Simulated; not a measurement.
# CSiNH7, a composed functional: a self-consistent calculation at fixed positions

Program: an electronic-structure code (development build), plane waves with its own PAW datasets. The system is an isolated atom, molecule or cluster in a periodic box.

## Input

Lengths are in Å, energies in eV and positions fractional. Keys for the starting density, mixing and convergence are left out.

```yaml
crystal:
  lattice:
    - [11.626807, 0.0, 0.0]
    - [0.0, 11.067526, 0.0]
    - [0.0, 0.0, 10.846947]
  atoms:
    - { symbol: C, position: [0.557195185, 0.48069186, 0.486788983] }
    - { symbol: Si, position: [0.399419646, 0.475100394, 0.52780445] }
    - { symbol: "N", position: [0.572960458, 0.557705207, 0.383169099] }
    - { symbol: H, position: [0.603057757, 0.51106783, 0.562661901] }
    - { symbol: H, position: [0.581788911, 0.386885685, 0.469830669] }
    - { symbol: H, position: [0.359857395, 0.355226908, 0.544224575] }
    - { symbol: H, position: [0.338139511, 0.53411865, 0.430788085] }
    - { symbol: H, position: [0.379427017, 0.539684353, 0.637549357] }
    - { symbol: H, position: [0.557785665, 0.644773092, 0.405631236] }
    - { symbol: H, position: [0.661860489, 0.554573978, 0.362450643] }
kpoints:
  mp_grid: { grid: [1, 1, 1], shift: [0.0, 0.0, 0.0] }
magnetization:
  spin_polarized: false
scf:
  occupations: { method: fermi_dirac }
  lower_state_search: "off"
hamiltonian:
  pseudopotentials: { kind: paw }
  xc: { exchange: r2scan, correlation: pbe }
basis:
  ecutwfc: 500
```

## Result

- Free energy: -1388.4458 eV per cell, -138.8446 eV per atom (its zero depends on the PAW datasets)
- Energy extrapolated to zero smearing: -1388.4458 eV per cell
- Valence electrons: 20
- k-points at the start of the run: 1
- Spin: not polarised

Electrons near each atom are the smooth valence density's integral over a sphere (radii in Å: C 1.06, Si 1.40, N 1.02, H 0.66). The spheres may overlap, only waves up to 11 Å⁻¹ are summed, and the values aren't ionic charges.

| Atom | Electrons |
|---|---|
| C 1 | 4.78 |
| Si 2 | 4.36 |
| N 3 | 5.52 |
| H 4 | 0.97 |
| H 5 | 0.89 |
| H 6 | 0.78 |
| H 7 | 0.77 |
| H 8 | 0.79 |
| H 9 | 0.99 |
| H 10 | 0.91 |

Long-wave Fourier components of the smooth valence density, as its integral over the cell times exp(-iG·r), in electrons:

| h k l | d, Å | Re | Im |
|---|---|---|---|
| 1 0 0 | 11.627 | -15.9 | 1.20 |
| 0 1 0 | 11.068 | -17.7 | 0.87 |
| 0 0 1 | 10.847 | -16.6 | -3.47 |
| 1 1 0 | 8.016 | 12.7 | -2.05 |
| 1 -1 0 | 8.016 | 15.4 | -0.40 |
| 1 0 1 | 7.931 | 16.0 | 2.26 |
| 1 0 -1 | 7.931 | 10.4 | -3.73 |
| 0 1 1 | 7.747 | 16.5 | 2.93 |
| 0 1 -1 | 7.747 | 12.9 | -3.19 |
| 1 1 1 | 6.447 | -14.5 | -1.02 |
| 1 1 -1 | 6.447 | -6.77 | 3.07 |
| 1 -1 1 | 6.447 | -13.8 | -2.58 |
| 1 -1 -1 | 6.447 | -11.8 | 3.77 |
| 2 0 0 | 5.813 | 6.72 | -3.45 |

This state isn't known to be the ground state.
